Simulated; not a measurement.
# Te10Ti4, r2SCAN: a self-consistent calculation at fixed positions

Program: an electronic-structure code (development build), plane waves with its own PAW datasets. The cell is a known structure type with other elements put in, then strained and with its atoms displaced. It was generated, and needn't be a real material.

## Input

Lengths are in Å, energies in eV and positions fractional. Keys for the starting density, mixing and convergence are left out.

```yaml
crystal:
  lattice:
    - [10.828856, 0.119442, -0.337915]
    - [0.119442, 10.381241, 0.127187]
    - [-0.101261, 0.038114, 3.203691]
  atoms:
    - { symbol: Te, position: [0.993104, 0.481172, 0.008089] }
    - { symbol: Te, position: [0.492802, 0.992484, 0.973737] }
    - { symbol: Ti, position: [0.182135, 0.683163, 0.471221] }
    - { symbol: Ti, position: [0.336329, 0.171533, 0.580374] }
    - { symbol: Ti, position: [0.814064, 0.315128, 0.549192] }
    - { symbol: Ti, position: [0.682043, 0.826203, 0.449122] }
    - { symbol: Te, position: [0.061331, 0.20426, 0.040331] }
    - { symbol: Te, position: [0.79057, 0.056165, 0.947774] }
    - { symbol: Te, position: [0.947523, 0.791404, 0.031223] }
    - { symbol: Te, position: [0.210781, 0.947672, 0.962561] }
    - { symbol: Te, position: [0.57196, 0.300348, 0.923986] }
    - { symbol: Te, position: [0.293335, 0.457552, 0.966334] }
    - { symbol: Te, position: [0.43789, 0.706881, 0.011895] }
    - { symbol: Te, position: [0.716852, 0.546281, 0.07588] }
kpoints:
  mp_grid: { grid: [2, 2, 6], shift: [0.0, 0.5, 0.0] }
magnetization:
  spin_polarized: false
scf:
  occupations: { method: fermi_dirac }
  lower_state_search: "off"
hamiltonian:
  pseudopotentials: { kind: paw }
  xc: r2scan
basis:
  ecutwfc: 500
```

## Result

- Free energy: -79963.0566 eV per cell, -5711.6469 eV per atom (its zero depends on the PAW datasets)
- Energy extrapolated to zero smearing: -79962.7735 eV per cell
- Valence electrons: 208
- k-points at the start of the run: 12
- Spin: not polarised

Electrons near each atom are the smooth valence density's integral over a sphere (radii in Å: Te 1.40, Ti 1.40). The spheres may overlap, only waves up to 11 Å⁻¹ are summed, and the values aren't ionic charges.

| Atom | Electrons |
|---|---|
| Te 1 | 14.09 |
| Te 2 | 14.14 |
| Ti 3 | 10.53 |
| Ti 4 | 10.58 |
| Ti 5 | 10.62 |
| Ti 6 | 10.50 |
| Te 7 | 14.05 |
| Te 8 | 14.09 |
| Te 9 | 14.06 |
| Te 10 | 14.08 |
| Te 11 | 14.08 |
| Te 12 | 14.08 |
| Te 13 | 14.06 |
| Te 14 | 14.09 |

Long-wave Fourier components of the smooth valence density, as its integral over the cell times exp(-iG·r), in electrons:

| h k l | d, Å | Re | Im |
|---|---|---|---|
| 1 0 0 | 10.810 | -0.38 | 0.97 |
| 0 1 0 | 10.377 | 0.40 | -0.74 |
| 1 1 0 | 7.576 | -4.05 | -3.48 |
| 1 -1 0 | 7.399 | -13.1 | -0.83 |
| 2 0 0 | 5.405 | -7.34 | 2.83 |
| 0 2 0 | 5.188 | -0.14 | 3.35 |
| 2 1 0 | 4.841 | 1.19 | -0.39 |
| 2 -1 0 | 4.748 | 1.22 | 0.08 |
| 1 2 0 | 4.721 | -10.5 | -0.29 |
| 1 -2 0 | 4.635 | 6.91 | -2.03 |
| 2 2 0 | 3.788 | -18.7 | 7.04 |
| 2 -2 0 | 3.700 | -28.2 | 0.36 |
| 3 0 0 | 3.603 | 3.74 | -4.86 |
| 0 3 0 | 3.459 | -2.50 | -3.97 |

This state isn't known to be the ground state.
